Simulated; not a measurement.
# Be2F2Ag2Sb2, PBE with spin-orbit coupling: a self-consistent calculation at fixed positions

Program: an electronic-structure code (development build), plane waves with its own PAW datasets. The cell is a known structure type with other elements put in, then strained and with its atoms displaced. It was generated, and needn't be a real material.

## Input

Lengths are in Å, energies in eV and positions fractional. Keys for the starting density, mixing and convergence are left out.

```yaml
crystal:
  lattice:
    - [4.173964, -0.046241, -0.006237]
    - [-0.046241, 4.055104, -0.061833]
    - [-0.013742, -0.136235, 8.910039]
  atoms:
    - { symbol: Be, position: [0.771985, 0.723994, 0.340104] }
    - { symbol: Be, position: [0.220211, 0.259179, 0.65246] }
    - { symbol: F, position: [0.246439, 0.755851, 0.494597] }
    - { symbol: F, position: [0.730732, 0.242084, 0.497734] }
    - { symbol: Ag, position: [0.223366, 0.720223, 0.001105] }
    - { symbol: Ag, position: [0.729807, 0.26214, 0.995876] }
    - { symbol: Sb, position: [0.249511, 0.255437, 0.158673] }
    - { symbol: Sb, position: [0.746045, 0.719817, 0.830593] }
kpoints:
  mp_grid: { grid: [4, 5, 2], shift: [0.0, 0.5, 0.5] }
magnetization:
  noncollinear: true
  spin_orbit: true
scf:
  occupations: { method: fermi_dirac }
hamiltonian:
  pseudopotentials: { kind: paw_fr }
  xc: pbe
basis:
  ecutwfc: 420
```

## Result

- Free energy: -29954.1935 eV per cell, -3744.2742 eV per atom (its zero depends on the PAW datasets)
- Energy extrapolated to zero smearing: -29954.1416 eV per cell
- Valence electrons: 86
- k-points at the start of the run: 20
- Spin: spinor wavefunctions, with every site's spin moment under 0.01 μB

Electrons near each atom are the smooth valence density's integral over a sphere (radii in Å: Be 1.31, F 0.96, Ag 1.40, Sb 1.40). The spheres may overlap, only waves up to 11 Å⁻¹ are summed, and the values aren't ionic charges.

| Atom | Electrons |
|---|---|
| Be 1 | 0.86 |
| Be 2 | 0.86 |
| F 3 | 6.57 |
| F 4 | 6.57 |
| Ag 5 | 18.59 |
| Ag 6 | 18.58 |
| Sb 7 | 13.40 |
| Sb 8 | 13.34 |

Long-wave Fourier components of the smooth valence density, as its integral over the cell times exp(-iG·r), in electrons:

| h k l | d, Å | Re | Im |
|---|---|---|---|
| 0 0 1 | 8.907 | 34.8 | 0.45 |
| 0 0 2 | 4.453 | 32.2 | 0.43 |
| 1 0 0 | 4.173 | 0.02 | 0.04 |
| 0 1 0 | 4.053 | -6.03 | -0.42 |
| 1 0 -1 | 3.784 | 18.4 | -0.17 |
| 1 0 1 | 3.774 | -16.5 | -0.76 |
| 0 1 -1 | 3.732 | 10.6 | 0.52 |
| 0 1 1 | 3.647 | -21.1 | -2.22 |
| 1 0 -2 | 3.050 | 16.9 | -0.70 |
| 0 1 -2 | 3.044 | 13.7 | 0.00 |
| 1 0 2 | 3.040 | -16.8 | -1.40 |
| 0 0 3 | 2.969 | -2.84 | -1.82 |
| 0 1 2 | 2.953 | -16.8 | -2.28 |
| 1 -1 0 | 2.941 | -17.6 | -4.09 |

This state isn't known to be the ground state.
